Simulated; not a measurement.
# Be2C, a composed functional: a self-consistent calculation at fixed positions

Program: an electronic-structure code (development build), plane waves with its own PAW datasets. The cell matches entry 9009053 of the Crystallography Open Database, at 1.013 times its volume per atom.

## Input

Lengths are in Å, energies in eV and positions fractional. Keys for the starting density, mixing and convergence are left out.

```yaml
crystal:
  lattice:
    - [0.0, 2.174657, 2.174657]
    - [2.174657, 0.0, 2.174657]
    - [2.174657, 2.174657, 0.0]
  atoms:
    - { symbol: Be, position: [0.25, 0.25, 0.25] }
    - { symbol: Be, position: [0.75, 0.75, 0.75] }
    - { symbol: C, position: [0.0, 0.0, 0.0] }
kpoints:
  mp_grid: { grid: [4, 4, 4], shift: [0, 0, 0] }
magnetization:
  spin_polarized: false
scf:
  occupations: { method: gaussian, width: 0.2822 }
hamiltonian:
  pseudopotentials: { kind: paw }
  xc:
    exchange: hjs_pbesol
    correlation: pbesol
    exx: { coeff: 0.208, omega: 0.206 }
basis:
  ecutwfc: 420
```

## Result

The hybrid ran on the mesh above. Its free energy and density were then corrected to a 7×7×7 mesh, by adding the change that a PBEsol run showed between the two meshes.

- Free energy: -430.7231 eV per cell, -143.5744 eV per atom (its zero depends on the PAW datasets)
- Valence electrons: 8
- k-points at the start of the run: 8
- Spin: not polarised

Electrons near each atom are the smooth valence density's integral over a sphere (radii in Å: Be 1.31, C 1.06). The spheres may overlap, only waves up to 11 Å⁻¹ are summed, and the values aren't ionic charges.

| Atom | Electrons |
|---|---|
| Be 1 | 3.10 |
| Be 2 | 3.10 |
| C 3 | 4.15 |

Long-wave Fourier components of the smooth valence density, as its integral over the cell times exp(-iG·r), in electrons:

| h k l | d, Å | Re | Im |
|---|---|---|---|
| 0 1 0 | 2.511 | 2.01 | 0.00 |
| 1 0 0 | 2.511 | 2.01 | 0.00 |
| 1 1 1 | 2.511 | 2.01 | 0.00 |
| 0 0 1 | 2.511 | 2.01 | 0.00 |
| 0 1 1 | 2.175 | 1.17 | 0.00 |
| 1 0 1 | 2.175 | 1.17 | 0.00 |
| 1 1 0 | 2.175 | 1.17 | 0.00 |
| 0 1 -1 | 1.538 | 0.36 | 0.00 |
| 1 0 -1 | 1.538 | 0.36 | 0.00 |
| 1 1 2 | 1.538 | 0.36 | 0.00 |
| 1 2 1 | 1.538 | 0.36 | 0.00 |
| 1 -1 0 | 1.538 | 0.36 | 0.00 |
| 2 1 1 | 1.538 | 0.36 | 0.00 |
| 0 2 1 | 1.311 | 0.15 | 0.00 |

This state isn't known to be the ground state.
